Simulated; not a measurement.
# NiIrO2, PBE: a self-consistent calculation at fixed positions

Program: an electronic-structure code (development build), plane waves with its own PAW datasets. The cell is a known structure type with other elements put in, then strained and with its atoms displaced. It was generated, and needn't be a real material.

## Input

Lengths are in Å, energies in eV and positions fractional. Keys for the starting density, mixing and convergence are left out.

```yaml
crystal:
  lattice:
    - [0.022468, 2.780982, -0.001343]
    - [2.655748, -1.36895, -0.023185]
    - [1.483252, 0.01424, -5.473464]
  atoms:
    - { symbol: Ni, position: [0.483415, 0.980723, 0.498614] }
    - { symbol: Ir, position: [0.004949, 0.965491, 0.009285] }
    - { symbol: O, position: [0.406417, 0.837894, 0.875793] }
    - { symbol: O, position: [0.614533, 0.198578, 0.149193] }
kpoints:
  mp_grid: { grid: [7, 7, 4], shift: [0.0, 0.0, 0.5] }
magnetization:
  spin_polarized: false
scf:
  occupations: { method: fermi_dirac, width: 0.0376 }
  lower_state_search: "off"
hamiltonian:
  pseudopotentials: { kind: paw }
  xc: pbe
basis:
  ecutwfc: 420
```

## Result

- Free energy: -18898.6238 eV per cell, -4724.6559 eV per atom (its zero depends on the PAW datasets)
- Energy extrapolated to zero smearing: -18898.6164 eV per cell
- Valence electrons: 47
- k-points at the start of the run: 98
- Spin: not polarised

Electrons near each atom are the smooth valence density's integral over a sphere (radii in Å: Ni 1.38, Ir 1.40, O 0.95). The spheres may overlap, only waves up to 11 Å⁻¹ are summed, and the values aren't ionic charges.

| Atom | Electrons |
|---|---|
| Ni 1 | 17.55 |
| Ir 2 | 19.06 |
| O 3 | 6.45 |
| O 4 | 6.16 |

Long-wave Fourier components of the smooth valence density, as its integral over the cell times exp(-iG·r), in electrons:

| h k l | d, Å | Re | Im |
|---|---|---|---|
| 0 0 1 | 5.460 | 4.78 | -1.53 |
| 0 0 2 | 2.730 | 20.7 | -0.62 |
| 0 1 1 | 2.611 | -7.21 | 0.34 |
| 0 1 0 | 2.568 | 23.9 | 2.92 |
| 1 0 0 | 2.461 | -10.1 | -1.11 |
| 1 -1 0 | 2.430 | -11.1 | -2.05 |
| 1 0 1 | 2.362 | 18.9 | 0.71 |
| 1 -1 -1 | 2.333 | 17.5 | -1.90 |
| 0 1 2 | 2.189 | 11.6 | 3.98 |
| 1 0 -1 | 2.142 | 11.1 | 1.15 |
| 1 -1 1 | 2.122 | 11.0 | -1.85 |
| 0 1 -1 | 2.114 | 1.47 | 0.29 |
| 1 0 2 | 1.959 | -0.62 | -3.03 |
| 1 -1 -2 | 1.942 | -1.48 | 0.36 |

This state isn't known to be the ground state.
